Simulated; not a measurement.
# Pr7Rh6, PBE: a self-consistent calculation at fixed positions

Program: an electronic-structure code (development build), plane waves with its own PAW datasets. The system is an isolated atom, molecule or cluster in a periodic box.

## Input

Lengths are in Å, energies in eV and positions fractional. Keys for the starting density, mixing and convergence are left out.

```yaml
crystal:
  lattice:
    - [15.701117, 0.0, 0.0]
    - [0.0, 15.701117, 0.0]
    - [0.0, 0.0, 15.701117]
  atoms:
    - { symbol: Pr, position: [0.5, 0.5, 0.5] }
    - { symbol: Rh, position: [0.369982188, 0.630029763, 0.527341536] }
    - { symbol: Rh, position: [0.369982188, 0.369970237, 0.527341536] }
    - { symbol: Rh, position: [0.595550911, 0.369970237, 0.395254196] }
    - { symbol: Rh, position: [0.596994551, 0.5, 0.667038845] }
    - { symbol: Pr, position: [0.5, 0.760059526, 0.5] }
    - { symbol: Pr, position: [0.725568724, 0.5, 0.422595732] }
    - { symbol: Pr, position: [0.466976739, 0.369970237, 0.694380381] }
    - { symbol: Pr, position: [0.466976739, 0.630029763, 0.694380381] }
    - { symbol: Rh, position: [0.595550911, 0.630029763, 0.395254196] }
    - { symbol: Pr, position: [0.5, 0.239940474, 0.5] }
    - { symbol: Pr, position: [0.725568724, 0.239940474, 0.422595732] }
    - { symbol: Rh, position: [0.596994551, 0.760059526, 0.667038845] }
kpoints:
  mp_grid: { grid: [1, 1, 1], shift: [0.0, 0.0, 0.0] }
magnetization:
  spin_polarized: false
scf:
  occupations: { method: fermi_dirac }
  lower_state_search: "off"
hamiltonian:
  pseudopotentials: { kind: paw }
  xc: pbe
total_charge: -1
basis:
  ecutwfc: 420
```

## Result

- Free energy: -86940.1641 eV per cell, -6687.7049 eV per atom (its zero depends on the PAW datasets)
- Energy extrapolated to zero smearing: -86938.1552 eV per cell
- Valence electrons: 194
- k-points at the start of the run: 1
- Spin: not polarised

Electrons near each atom are the smooth valence density's integral over a sphere (radii in Å: Pr 1.40, Rh 1.40). The spheres may overlap, only waves up to 11 Å⁻¹ are summed, and the values aren't ionic charges.

| Atom | Electrons |
|---|---|
| Pr 1 | 10.42 |
| Rh 2 | 16.02 |
| Rh 3 | 16.01 |
| Rh 4 | 16.07 |
| Rh 5 | 16.00 |
| Pr 6 | 10.40 |
| Pr 7 | 10.40 |
| Pr 8 | 10.41 |
| Pr 9 | 10.42 |
| Rh 10 | 16.00 |
| Pr 11 | 10.41 |
| Pr 12 | 10.39 |
| Rh 13 | 15.92 |

Long-wave Fourier components of the smooth valence density, as its integral over the cell times exp(-iG·r), in electrons:

| h k l | d, Å | Re | Im |
|---|---|---|---|
| 0 0 1 | 15.701 | -145 | 26.2 |
| 0 1 0 | 15.701 | -102 | 4.38 |
| 1 0 0 | 15.701 | -144 | 33.4 |
| 0 1 1 | 11.102 | 54.1 | -11.1 |
| 0 1 -1 | 11.102 | 94.2 | 15.9 |
| 1 0 1 | 11.102 | 120 | -50.7 |
| 1 0 -1 | 11.102 | 90.0 | 11.4 |
| 1 1 0 | 11.102 | 77.6 | -24.6 |
| 1 -1 0 | 11.102 | 73.0 | -1.04 |
| 1 1 1 | 9.065 | -56.8 | 14.0 |
| 1 1 -1 | 9.065 | -59.8 | 9.11 |
| 1 -1 1 | 9.065 | -70.7 | 30.7 |
| 1 -1 -1 | 9.065 | -24.0 | -27.8 |
| 0 0 2 | 7.851 | 50.9 | -3.91 |

This state isn't known to be the ground state.
